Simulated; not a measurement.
# Co2O4H2NbF4, LDA: a self-consistent calculation at fixed positions

Program: an electronic-structure code (development build), plane waves with its own PAW datasets. The cell is a stack of two films. It was generated, and needn't be a real material.

## Input

Lengths are in Å, energies in eV and positions fractional. Keys for the starting density, mixing and convergence are left out.

```yaml
crystal:
  lattice:
    - [3.49648, 0.012699, 0.023235]
    - [1.761088, 3.471042, 0.014633]
    - [0.073955, 0.009484, 10.567351]
  atoms:
    - { symbol: Co, position: [0.112781, 0.167041, 0.086421], spin: 3.0 }
    - { symbol: Co, position: [0.106348, 0.172302, 0.314806], spin: 3.0 }
    - { symbol: O, position: [0.442925, 0.511621, 0.133915] }
    - { symbol: O, position: [0.77108, 0.832757, 0.35789] }
    - { symbol: O, position: [0.460228, 0.504535, 0.260126] }
    - { symbol: O, position: [0.77138, 0.845263, 0.029964] }
    - { symbol: H, position: [0.439871, 0.506026, 0.197955] }
    - { symbol: H, position: [0.772056, 0.843837, 0.430326] }
    - { symbol: Nb, position: [0.018479, 0.953861, 0.640784], spin: 1.0 }
    - { symbol: F, position: [0.912009, 0.169145, 0.900816] }
    - { symbol: F, position: [0.519234, 0.956474, 0.654086] }
    - { symbol: F, position: [0.18642, 0.581409, 0.759749] }
    - { symbol: F, position: [0.82095, 0.328534, 0.533192] }
kpoints:
  mp_grid: { grid: [6, 5, 2], shift: [0.5, 0.0, 0.5] }
magnetization:
  spin_polarized: true
scf:
  occupations: { method: fermi_dirac, width: 0.054 }
hamiltonian:
  pseudopotentials: { kind: paw }
  xc: lda
basis:
  ecutwfc: 420
```

## Result

- Free energy: -19958.8106 eV per cell, -1535.2931 eV per atom (its zero depends on the PAW datasets)
- Energy extrapolated to zero smearing: -19958.7714 eV per cell
- Valence electrons: 101
- k-points at the start of the run: 30
- Spin: collinear
- Total spin moment of the cell: about 5.6 μB

Electrons near each atom are the smooth valence density's integral over a sphere (radii in Å: Co 1.39, O 0.95, H 0.66, Nb 1.40, F 0.96). The spheres may overlap, only waves up to 11 Å⁻¹ are summed, and the values aren't ionic charges. The spin moments are the program's own, from other spheres that don't overlap.

| Atom | Electrons | Spin moment, μB |
|---|---|---|
| Co 1 | 16.32 | 2.34 |
| Co 2 | 16.36 | 2.12 |
| O 3 | 6.34 | 0.03 |
| O 4 | 5.99 | 0.03 |
| O 5 | 6.39 | 0.02 |
| O 6 | 5.34 | 0.79 |
| H 7 | 3.63 | 0.00 |
| H 8 | 1.77 | 0.00 |
| Nb 9 | 13.52 | -0.10 |
| F 10 | 6.56 | 0.22 |
| F 11 | 7.05 | 0.00 |
| F 12 | 6.74 | 0.00 |
| F 13 | 6.85 | 0.00 |

Long-wave Fourier components of the smooth valence density, as its integral over the cell times exp(-iG·r), in electrons:

| h k l | d, Å | Re | Im |
|---|---|---|---|
| 0 0 1 | 10.567 | 0.51 | -13.5 |
| 0 0 2 | 5.283 | -8.30 | -14.8 |
| 0 0 3 | 3.522 | 21.5 | -3.38 |
| 0 1 0 | 3.465 | 16.2 | -17.7 |
| 0 1 1 | 3.294 | -15.6 | -2.26 |
| 0 1 -1 | 3.291 | 11.6 | -8.48 |
| 1 1 0 | 3.131 | 7.35 | -17.7 |
| 1 0 0 | 3.112 | 22.6 | -6.86 |
| 1 1 1 | 3.012 | -15.4 | 1.95 |
| 1 0 1 | 2.995 | -4.78 | -7.24 |
| 1 1 -1 | 2.991 | 16.4 | -5.60 |
| 1 0 -1 | 2.976 | 8.90 | -5.75 |
| 0 1 2 | 2.900 | 7.40 | -7.71 |
| 0 1 -2 | 2.895 | 4.59 | -0.25 |

This state isn't known to be the ground state.
